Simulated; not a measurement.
# Rb4P6, PBE: a self-consistent calculation at fixed positions

Program: an electronic-structure code (development build), plane waves with its own PAW datasets. The cell is strained, with displaced atoms. It was generated, and needn't be a real material.

## Input

Lengths are in Å, energies in eV and positions fractional. Keys for the starting density, mixing and convergence are left out.

```yaml
crystal:
  lattice:
    - [-4.855732, -0.048154, 4.79693]
    - [4.73124, -0.075926, 4.663719]
    - [-0.083316, 7.21283, 4.629594]
  atoms:
    - { symbol: Rb, position: [0.696039, 0.262258, 0.010693] }
    - { symbol: Rb, position: [0.28075, 0.734831, 0.992577] }
    - { symbol: Rb, position: [0.741524, 0.211826, 0.516383] }
    - { symbol: Rb, position: [0.228671, 0.745345, 0.504136] }
    - { symbol: P, position: [0.131175, 0.159847, 0.145411] }
    - { symbol: P, position: [0.266876, 0.238412, 0.882596] }
    - { symbol: P, position: [0.859014, 0.85123, 0.857001] }
    - { symbol: P, position: [0.692053, 0.712368, 0.154226] }
    - { symbol: P, position: [0.816161, 0.845912, 0.329569] }
    - { symbol: P, position: [0.178789, 0.152769, 0.666973] }
kpoints:
  mp_grid: { grid: [3, 3, 3], shift: [0.5, 0.0, 0.5] }
magnetization:
  spin_polarized: false
scf:
  occupations: { method: fermi_dirac }
  lower_state_search: "off"
hamiltonian:
  pseudopotentials: { kind: paw }
  xc: pbe
basis:
  ecutwfc: 420
```

## Result

- Free energy: -17606.1953 eV per cell, -1760.6195 eV per atom (its zero depends on the PAW datasets)
- Energy extrapolated to zero smearing: -17606.1557 eV per cell
- Valence electrons: 66
- k-points at the start of the run: 14
- Spin: not polarised

Electrons near each atom are the smooth valence density's integral over a sphere (radii in Å: Rb 1.40, P 1.39). The spheres may overlap, only waves up to 11 Å⁻¹ are summed, and the values aren't ionic charges.

| Atom | Electrons |
|---|---|
| Rb 1 | 7.47 |
| Rb 2 | 7.48 |
| Rb 3 | 7.47 |
| Rb 4 | 7.46 |
| P 5 | 4.73 |
| P 6 | 4.81 |
| P 7 | 4.46 |
| P 8 | 4.49 |
| P 9 | 4.27 |
| P 10 | 4.26 |

Long-wave Fourier components of the smooth valence density, as its integral over the cell times exp(-iG·r), in electrons:

| h k l | d, Å | Re | Im |
|---|---|---|---|
| 0 0 1 | 7.273 | 6.71 | 0.11 |
| 1 0 0 | 6.214 | 3.56 | -0.19 |
| 1 0 1 | 6.143 | 3.74 | -0.09 |
| 0 1 0 | 6.096 | 8.66 | 0.01 |
| 0 1 1 | 5.989 | 3.61 | 0.29 |
| 1 -1 0 | 4.792 | -4.41 | 0.09 |
| 1 1 1 | 4.728 | -5.25 | -1.86 |
| 1 1 0 | 4.014 | 12.1 | 1.94 |
| 1 -1 1 | 4.013 | 6.60 | -2.12 |
| 1 -1 -1 | 3.990 | 3.17 | -0.09 |
| 1 0 -1 | 3.981 | -8.45 | -1.37 |
| 0 1 -1 | 3.960 | -6.26 | -1.70 |
| 1 0 2 | 3.925 | -5.41 | -1.03 |
| 1 1 2 | 3.916 | 13.1 | 1.65 |

This state isn't known to be the ground state.
